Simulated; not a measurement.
# Hg4C4Ag4S4, a composed functional: a self-consistent calculation at fixed positions

Program: an electronic-structure code (development build), plane waves with its own PAW datasets. The cell is a known structure type with other elements put in, at an estimated volume. It was generated, and needn't be a real material.

## Input

Lengths are in Å, energies in eV and positions fractional. Keys for the starting density, mixing and convergence are left out.

```yaml
crystal:
  lattice:
    - [8.839308, 0.0, 0.0]
    - [0.0, 4.270317, 0.0]
    - [0.0, 0.0, 8.635916]
  atoms:
    - { symbol: Hg, position: [0.25, 0.5, 0.76843] }
    - { symbol: Hg, position: [0.75, 0.5, 0.23157] }
    - { symbol: C, position: [0.25, 0.0, 0.984] }
    - { symbol: C, position: [0.75, 0.0, 0.016] }
    - { symbol: C, position: [0.25, 0.0, 0.4843] }
    - { symbol: C, position: [0.75, 0.0, 0.5157] }
    - { symbol: Ag, position: [0.0768, 0.0, 0.2061] }
    - { symbol: Ag, position: [0.4232, 0.0, 0.2061] }
    - { symbol: Ag, position: [0.5768, 0.0, 0.7939] }
    - { symbol: Ag, position: [0.9232, 0.0, 0.7939] }
    - { symbol: S, position: [0.0058, 0.5, 0.7497] }
    - { symbol: S, position: [0.4942, 0.5, 0.7497] }
    - { symbol: S, position: [0.5058, 0.5, 0.2503] }
    - { symbol: S, position: [0.9942, 0.5, 0.2503] }
    - { symbol: Hg, position: [0.0, 0.5, 0.5] }
    - { symbol: Hg, position: [0.5, 0.5, 0.5] }
kpoints:
  mp_grid: { grid: [2, 4, 2], shift: [0.0, 0.5, 0.0] }
magnetization:
  spin_polarized: false
scf:
  occupations: { method: fermi_dirac }
  lower_state_search: "off"
hamiltonian:
  pseudopotentials: { kind: paw }
  xc: { exchange: { pbe: 0.22, slater: 0.78 }, correlation: pbesol }
basis:
  ecutwfc: 420
```

## Result

- Free energy: -88335.1972 eV per cell, -5520.9498 eV per atom (its zero depends on the PAW datasets)
- Energy extrapolated to zero smearing: -88334.9646 eV per cell
- Valence electrons: 196
- k-points at the start of the run: 8
- Spin: not polarised

Electrons near each atom are the smooth valence density's integral over a sphere (radii in Å: Hg 1.40, C 1.06, Ag 1.40, S 1.32). The spheres may overlap, only waves up to 11 Å⁻¹ are summed, and the values aren't ionic charges.

| Atom | Electrons |
|---|---|
| Hg 1 | 18.96 |
| Hg 2 | 18.96 |
| C 3 | 3.03 |
| C 4 | 3.03 |
| C 5 | 2.96 |
| C 6 | 2.96 |
| Ag 7 | 18.19 |
| Ag 8 | 18.19 |
| Ag 9 | 18.19 |
| Ag 10 | 18.19 |
| S 11 | 5.98 |
| S 12 | 5.98 |
| S 13 | 5.98 |
| S 14 | 5.98 |
| Hg 15 | 18.99 |
| Hg 16 | 18.99 |

Long-wave Fourier components of the smooth valence density, as its integral over the cell times exp(-iG·r), in electrons:

| h k l | d, Å | Re | Im |
|---|---|---|---|
| 0 0 1 | 8.636 | -13.5 | 0.00 |
| 1 0 1 | 6.177 | 5.28 | 0.00 |
| 1 0 -1 | 6.177 | -5.28 | 0.00 |
| 2 0 0 | 4.420 | 39.0 | 0.00 |
| 0 0 2 | 4.318 | -55.4 | 0.00 |
| 0 1 0 | 4.270 | -4.63 | 0.00 |
| 2 0 1 | 3.934 | -24.1 | 0.00 |
| 2 0 -1 | 3.934 | -24.1 | 0.00 |
| 1 0 2 | 3.880 | -5.26 | 0.00 |
| 1 0 -2 | 3.880 | 5.26 | 0.00 |
| 0 1 1 | 3.828 | 41.8 | 0.00 |
| 0 1 -1 | 3.828 | 41.8 | 0.00 |
| 1 1 1 | 3.513 | -52.9 | 0.00 |
| 1 1 -1 | 3.513 | 52.9 | 0.00 |

This state isn't known to be the ground state.
